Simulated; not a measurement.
# CsF6Nb, r2SCAN +U with spin-orbit coupling: a self-consistent calculation at fixed positions

Program: an electronic-structure code (development build), plane waves with its own PAW datasets. The cell is strained, with displaced atoms. It was generated, and needn't be a real material.

## Input

Lengths are in Å, energies in eV and positions fractional. Keys for the starting density, mixing and convergence are left out.

```yaml
crystal:
  lattice:
    - [3.842277, 2.230254, 2.81572]
    - [-3.893726, 2.309943, 2.823585]
    - [0.043288, -4.399904, 2.702561]
  atoms:
    - { symbol: Cs, position: [0.99201, 0.994705, 0.015758] }
    - { symbol: F, position: [0.228282, 0.588177, 0.311866] }
    - { symbol: F, position: [0.336247, 0.205926, 0.572161] }
    - { symbol: F, position: [0.571327, 0.293595, 0.189434] }
    - { symbol: F, position: [0.794425, 0.409007, 0.698028] }
    - { symbol: F, position: [0.698907, 0.809577, 0.409411] }
    - { symbol: F, position: [0.440748, 0.683935, 0.800324] }
    - { symbol: Nb, position: [0.494813, 0.488436, 0.50074], spin: 1, spin_axis: [0.00838, -0.85207, 0.52337] }
kpoints:
  mp_grid: { grid: [4, 4, 4], shift: [0.0, 0.0, 0.5] }
magnetization:
  noncollinear: true
  spin_orbit: true
scf:
  occupations: { method: fermi_dirac, width: 0.0233 }
hamiltonian:
  pseudopotentials: { kind: paw_fr }
  xc: r2scan
  hubbard:
    sites: [{ species: Nb, l: d, u_eff: 3.51 }]
    projectors: all-electron-ortho-atomic
basis:
  ecutwfc: 500
```

## Result

- Free energy: -15095.4158 eV per cell, -1886.9270 eV per atom (its zero depends on the PAW datasets)
- Energy extrapolated to zero smearing: -15095.4158 eV per cell
- Valence electrons: 64
- k-points at the start of the run: 64
- Spin: spinor wavefunctions, with every site's spin moment under 0.01 μB

Electrons near each atom are the smooth valence density's integral over a sphere (radii in Å: Cs 1.40, F 0.96, Nb 1.40). The spheres may overlap, only waves up to 11 Å⁻¹ are summed, and the values aren't ionic charges.

| Atom | Electrons |
|---|---|
| Cs 1 | 6.69 |
| F 2 | 6.84 |
| F 3 | 6.85 |
| F 4 | 6.78 |
| F 5 | 6.78 |
| F 6 | 6.74 |
| F 7 | 6.81 |
| Nb 8 | 12.82 |

Eigenvalues of the Hubbard occupation matrices (spin and orbital together):

- Nb 8 4d: 0.22 0.22 0.23 0.23 0.23 0.23 0.30 0.30 0.30 0.30

Long-wave Fourier components of the smooth valence density, as the integral over the cell of the density times exp(-iG·r), in electrons:

| h k l | d, Å | Re | Im |
|---|---|---|---|
| 0 1 0 | 5.295 | -14.9 | -1.07 |
| 1 0 0 | 5.231 | -18.4 | 1.02 |
| 0 0 1 | 5.122 | -15.1 | -0.95 |
| 0 1 -1 | 3.888 | 10.4 | 2.42 |
| 1 -1 0 | 3.867 | 12.2 | -0.03 |
| 1 0 -1 | 3.820 | 13.3 | 1.14 |
| 1 1 0 | 3.591 | 12.2 | 3.02 |
| 1 0 1 | 3.518 | 10.1 | 0.68 |
| 0 1 1 | 3.505 | 11.2 | -1.26 |
| 1 1 -1 | 3.132 | -9.75 | -2.11 |
| 1 -1 1 | 3.109 | -7.38 | -0.37 |
| 1 -1 -1 | 3.064 | -8.91 | 0.67 |
| 1 1 1 | 2.779 | 22.8 | -1.63 |
| 0 2 0 | 2.648 | -3.70 | 0.79 |

This state isn't known to be the ground state.
